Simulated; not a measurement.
# Ir4Sb4S4, r2SCAN: a self-consistent calculation at fixed positions

Program: an electronic-structure code (development build), plane waves with its own PAW datasets. The cell is strained, with displaced atoms. It was generated, and needn't be a real material.

## Input

Lengths are in Å, energies in eV and positions fractional. Keys for the starting density, mixing and convergence are left out.

```yaml
crystal:
  lattice:
    - [6.265189, -0.006637, -0.14434]
    - [-0.006637, 6.118546, -0.018032]
    - [-0.14434, -0.018032, 5.99805]
  atoms:
    - { symbol: Ir, position: [0.000646, 0.262864, 0.009543], spin: 1.0 }
    - { symbol: Ir, position: [0.003335, 0.741133, 0.496092], spin: 1.0 }
    - { symbol: Ir, position: [0.49577, 0.253222, 0.494119], spin: 1.0 }
    - { symbol: Ir, position: [0.496013, 0.738617, 0.002635], spin: 1.0 }
    - { symbol: Sb, position: [0.380731, 0.626754, 0.377685] }
    - { symbol: Sb, position: [0.618837, 0.373918, 0.869594] }
    - { symbol: Sb, position: [0.127565, 0.634384, 0.871653] }
    - { symbol: Sb, position: [0.861968, 0.376374, 0.381135] }
    - { symbol: S, position: [0.619186, 0.875554, 0.613021] }
    - { symbol: S, position: [0.38626, 0.124742, 0.134782] }
    - { symbol: S, position: [0.879741, 0.872145, 0.120613] }
    - { symbol: S, position: [0.129272, 0.127359, 0.622528] }
kpoints:
  mp_grid: { grid: [3, 3, 3], shift: [0.0, 0.5, 0.0] }
magnetization:
  spin_polarized: true
scf:
  occupations: { method: fermi_dirac, width: 0.039 }
hamiltonian:
  pseudopotentials: { kind: paw }
  xc: r2scan
basis:
  ecutwfc: 500
```

## Result

- Free energy: -77420.0151 eV per cell, -6451.6679 eV per atom (its zero depends on the PAW datasets)
- Energy extrapolated to zero smearing: -77420.0151 eV per cell
- Valence electrons: 152
- k-points at the start of the run: 14
- Spin: collinear, with every site's spin moment under 0.01 μB

Electrons near each atom are the smooth valence density's integral over a sphere (radii in Å: Ir 1.40, Sb 1.40, S 1.32). The spheres may overlap, only waves up to 11 Å⁻¹ are summed, and the values aren't ionic charges.

| Atom | Electrons |
|---|---|
| Ir 1 | 16.08 |
| Ir 2 | 16.22 |
| Ir 3 | 16.33 |
| Ir 4 | 16.21 |
| Sb 5 | 13.38 |
| Sb 6 | 13.37 |
| Sb 7 | 13.41 |
| Sb 8 | 13.35 |
| S 9 | 5.34 |
| S 10 | 5.39 |
| S 11 | 5.34 |
| S 12 | 5.30 |

Long-wave Fourier components of the smooth valence density, as the integral over the cell of the density times exp(-iG·r), in electrons:

| h k l | d, Å | Re | Im |
|---|---|---|---|
| 1 0 0 | 6.260 | -1.89 | -0.69 |
| 0 1 0 | 6.119 | -25.4 | 0.61 |
| 0 0 1 | 5.993 | -1.37 | -1.48 |
| 1 0 -1 | 4.435 | -0.22 | -0.89 |
| 1 -1 0 | 4.381 | -15.2 | -1.72 |
| 1 1 0 | 4.370 | 15.8 | 0.25 |
| 0 1 -1 | 4.294 | 0.40 | 0.92 |
| 0 1 1 | 4.269 | -0.98 | 0.17 |
| 1 0 1 | 4.231 | 1.55 | -0.37 |
| 1 1 -1 | 3.595 | 10.8 | -27.0 |
| 1 -1 -1 | 3.586 | -9.17 | 28.0 |
| 1 -1 1 | 3.489 | 9.85 | 27.0 |
| 1 1 1 | 3.470 | -9.31 | -25.1 |
| 2 0 0 | 3.130 | 41.9 | 0.43 |

This state isn't known to be the ground state.
